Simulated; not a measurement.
# Cd2Y2Au2, r2SCAN: a self-consistent calculation at fixed positions

Program: an electronic-structure code (development build), plane waves with its own PAW datasets. The cell is a known structure type with other elements put in, at an estimated volume. It was generated, and needn't be a real material.

## Input

Lengths are in Å, energies in eV and positions fractional. Keys for the starting density, mixing and convergence are left out.

```yaml
crystal:
  lattice:
    - [4.498408, 0.0, 0.0]
    - [-2.249204, 3.895739, 0.0]
    - [0.0, 0.0, 7.916274]
  atoms:
    - { symbol: Cd, position: [0.3333, 0.6667, 0.775] }
    - { symbol: Cd, position: [0.6666, 0.3333, 0.275] }
    - { symbol: "Y", position: [0.0, 0.0, 0.0] }
    - { symbol: "Y", position: [0.0, 0.0, 0.5] }
    - { symbol: Au, position: [0.3333, 0.6667, 0.234] }
    - { symbol: Au, position: [0.6666, 0.3333, 0.734] }
kpoints:
  mp_grid: { grid: [5, 5, 3], shift: [0.0, 0.0, 0.5] }
magnetization:
  spin_polarized: false
scf:
  occupations: { method: fermi_dirac, width: 0.0769 }
  lower_state_search: "off"
hamiltonian:
  pseudopotentials: { kind: paw }
  xc: r2scan
basis:
  ecutwfc: 500
```

## Result

- Free energy: -50586.0943 eV per cell, -8431.0157 eV per atom (its zero depends on the PAW datasets)
- Energy extrapolated to zero smearing: -50586.0481 eV per cell
- Valence electrons: 100
- k-points at the start of the run: 24
- Spin: not polarised

Electrons near each atom are the smooth valence density's integral over a sphere (radii in Å: Cd 1.40, Y 1.40, Au 1.40). The spheres may overlap, only waves up to 11 Å⁻¹ are summed, and the values aren't ionic charges.

| Atom | Electrons |
|---|---|
| Cd 1 | 19.04 |
| Cd 2 | 19.04 |
| Y 3 | 8.71 |
| Y 4 | 8.71 |
| Au 5 | 18.01 |
| Au 6 | 18.01 |

Long-wave Fourier components of the smooth valence density, as its integral over the cell times exp(-iG·r), in electrons:

| h k l | d, Å | Re | Im |
|---|---|---|---|
| 0 0 2 | 3.958 | -44.4 | 4.00 |
| 0 1 0 | 3.896 | -16.4 | 0.00 |
| 1 0 0 | 3.896 | -16.4 | -0.01 |
| 1 -1 0 | 3.896 | -16.4 | -0.01 |
| 0 1 1 | 3.495 | -2.46 | 6.32 |
| 0 1 -1 | 3.495 | 2.46 | 6.32 |
| 1 0 1 | 3.495 | 2.46 | -6.32 |
| 1 0 -1 | 3.495 | -2.46 | -6.32 |
| 1 -1 1 | 3.495 | -2.46 | 6.32 |
| 1 -1 -1 | 3.495 | 2.46 | 6.32 |
| 0 1 2 | 2.776 | 32.1 | -1.77 |
| 0 1 -2 | 2.776 | 32.1 | 1.77 |
| 1 0 2 | 2.776 | 32.1 | -1.76 |
| 1 0 -2 | 2.776 | 32.1 | 1.78 |

This state isn't known to be the ground state.
